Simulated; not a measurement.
# B3GeBr3, PBE: a self-consistent calculation at fixed positions

Program: an electronic-structure code (development build), plane waves with its own PAW datasets. The cell is a known structure type with other elements put in, at an estimated volume. It was generated, and needn't be a real material.

## Input

Lengths are in Å, energies in eV and positions fractional. Keys for the starting density, mixing and convergence are left out.

```yaml
crystal:
  lattice:
    - [5.19433, 0.0, 0.0]
    - [0.0, 5.19433, 0.0]
    - [0.0, 0.0, 5.19433]
  atoms:
    - { symbol: B, position: [0.5, 0.5, 0.0] }
    - { symbol: B, position: [0.0, 0.5, 0.5] }
    - { symbol: B, position: [0.5, 0.0, 0.5] }
    - { symbol: Ge, position: [0.5, 0.5, 0.5] }
    - { symbol: Br, position: [0.5, 0.0, 0.0] }
    - { symbol: Br, position: [0.0, 0.5, 0.0] }
    - { symbol: Br, position: [0.0, 0.0, 0.5] }
kpoints:
  mp_grid: { grid: [4, 4, 4], shift: [0.5, 0.5, 0.5] }
magnetization:
  spin_polarized: false
scf:
  occupations: { method: gaussian, width: 0.0332 }
  lower_state_search: "off"
hamiltonian:
  pseudopotentials: { kind: paw }
  xc: pbe
basis:
  ecutwfc: 420
```

## Result

- Free energy: -13104.3087 eV per cell, -1872.0441 eV per atom (its zero depends on the PAW datasets)
- Energy extrapolated to zero smearing: -13104.3016 eV per cell
- Valence electrons: 44
- k-points at the start of the run: 4
- Spin: not polarised

Electrons near each atom are the smooth valence density's integral over a sphere (radii in Å: B 1.15, Ge 1.40, Br 1.40). The spheres may overlap, only waves up to 11 Å⁻¹ are summed, and the values aren't ionic charges.

| Atom | Electrons |
|---|---|
| B 1 | 2.07 |
| B 2 | 2.07 |
| B 3 | 2.07 |
| Ge 4 | 12.55 |
| Br 5 | 5.96 |
| Br 6 | 5.96 |
| Br 7 | 5.96 |

Long-wave Fourier components of the smooth valence density, as its integral over the cell times exp(-iG·r), in electrons:

| h k l | d, Å | Re | Im |
|---|---|---|---|
| 0 0 1 | 5.194 | -8.93 | 0.00 |
| 0 1 0 | 5.194 | -8.93 | 0.00 |
| 1 0 0 | 5.194 | -8.93 | 0.00 |
| 0 1 1 | 3.673 | 5.29 | 0.00 |
| 0 1 -1 | 3.673 | 5.29 | 0.00 |
| 1 0 1 | 3.673 | 5.29 | 0.00 |
| 1 0 -1 | 3.673 | 5.29 | 0.00 |
| 1 1 0 | 3.673 | 5.29 | 0.00 |
| 1 -1 0 | 3.673 | 5.29 | 0.00 |
| 1 1 1 | 2.999 | -14.4 | 0.00 |
| 1 1 -1 | 2.999 | -14.4 | 0.00 |
| 1 -1 1 | 2.999 | -14.4 | 0.00 |
| 1 -1 -1 | 2.999 | -14.4 | 0.00 |
| 0 0 2 | 2.597 | 17.5 | 0.00 |

This state isn't known to be the ground state.
